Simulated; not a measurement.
# Cu4Se8Eu4, PBE: a self-consistent calculation at fixed positions

Program: an electronic-structure code (development build), plane waves with its own PAW datasets. The cell is a known structure type with other elements put in, then strained and with its atoms displaced. It was generated, and needn't be a real material.

## Input

Lengths are in Å, energies in eV and positions fractional. Keys for the starting density, mixing and convergence are left out.

```yaml
crystal:
  lattice:
    - [14.223272, -0.039511, -0.132391]
    - [-0.011736, 4.215525, 0.050567]
    - [-0.062446, 0.080297, 6.572939]
  atoms:
    - { symbol: Cu, position: [0.444523, 0.259798, 0.395753] }
    - { symbol: Cu, position: [0.055908, 0.75217, 0.891418] }
    - { symbol: Cu, position: [0.946116, 0.235643, 0.106273] }
    - { symbol: Cu, position: [0.553028, 0.74521, 0.610954] }
    - { symbol: Se, position: [0.45798, 0.240983, 0.757188] }
    - { symbol: Se, position: [0.03845, 0.747083, 0.252278] }
    - { symbol: Se, position: [0.960148, 0.24913, 0.733664] }
    - { symbol: Se, position: [0.541418, 0.756258, 0.24409] }
    - { symbol: Se, position: [0.293855, 0.258085, 0.226171] }
    - { symbol: Se, position: [0.209914, 0.752591, 0.734651] }
    - { symbol: Se, position: [0.79176, 0.242974, 0.266736] }
    - { symbol: Se, position: [0.707549, 0.74094, 0.76573] }
    - { symbol: Eu, position: [0.134009, 0.249787, 0.492789] }
    - { symbol: Eu, position: [0.364284, 0.754386, 0.991674] }
    - { symbol: Eu, position: [0.636605, 0.259474, 0.004451] }
    - { symbol: Eu, position: [0.865053, 0.748644, 0.505626] }
kpoints:
  mp_grid: { grid: [2, 4, 3], shift: [0.5, 0.0, 0.0] }
magnetization:
  spin_polarized: false
scf:
  occupations: { method: fermi_dirac }
  lower_state_search: "off"
hamiltonian:
  pseudopotentials: { kind: paw }
  xc: pbe
basis:
  ecutwfc: 420
```

## Result

- Free energy: -105311.0685 eV per cell, -6581.9418 eV per atom (its zero depends on the PAW datasets)
- Energy extrapolated to zero smearing: -105309.4143 eV per cell
- Valence electrons: 272
- k-points at the start of the run: 12
- Spin: not polarised

Electrons near each atom are the smooth valence density's integral over a sphere (radii in Å: Cu 1.40, Se 1.40, Eu 1.40). The spheres may overlap, only waves up to 11 Å⁻¹ are summed, and the values aren't ionic charges.

| Atom | Electrons |
|---|---|
| Cu 1 | 18.43 |
| Cu 2 | 18.42 |
| Cu 3 | 18.40 |
| Cu 4 | 18.43 |
| Se 5 | 15.15 |
| Se 6 | 15.15 |
| Se 7 | 15.14 |
| Se 8 | 15.11 |
| Se 9 | 15.17 |
| Se 10 | 15.17 |
| Se 11 | 15.17 |
| Se 12 | 15.17 |
| Eu 13 | 14.72 |
| Eu 14 | 14.77 |
| Eu 15 | 14.75 |
| Eu 16 | 14.74 |

Long-wave Fourier components of the smooth valence density, as its integral over the cell times exp(-iG·r), in electrons:

| h k l | d, Å | Re | Im |
|---|---|---|---|
| 1 0 0 | 14.221 | -0.10 | -0.30 |
| 2 0 0 | 7.111 | 48.3 | 0.91 |
| 0 0 1 | 6.571 | 0.21 | 1.01 |
| 1 0 -1 | 6.008 | 8.97 | -0.02 |
| 1 0 1 | 5.923 | 10.5 | -1.83 |
| 2 0 -1 | 4.871 | -27.3 | -0.96 |
| 2 0 1 | 4.781 | 24.0 | -0.96 |
| 3 0 0 | 4.740 | 1.84 | -0.90 |
| 0 1 0 | 4.215 | 0.19 | 0.12 |
| 1 -1 0 | 4.047 | 2.40 | 0.24 |
| 1 1 0 | 4.035 | 2.40 | -0.26 |
| 3 0 -1 | 3.879 | 66.2 | 0.81 |
| 3 0 1 | 3.811 | 66.1 | -0.47 |
| 2 -1 0 | 3.634 | -42.2 | 1.72 |

This state isn't known to be the ground state.
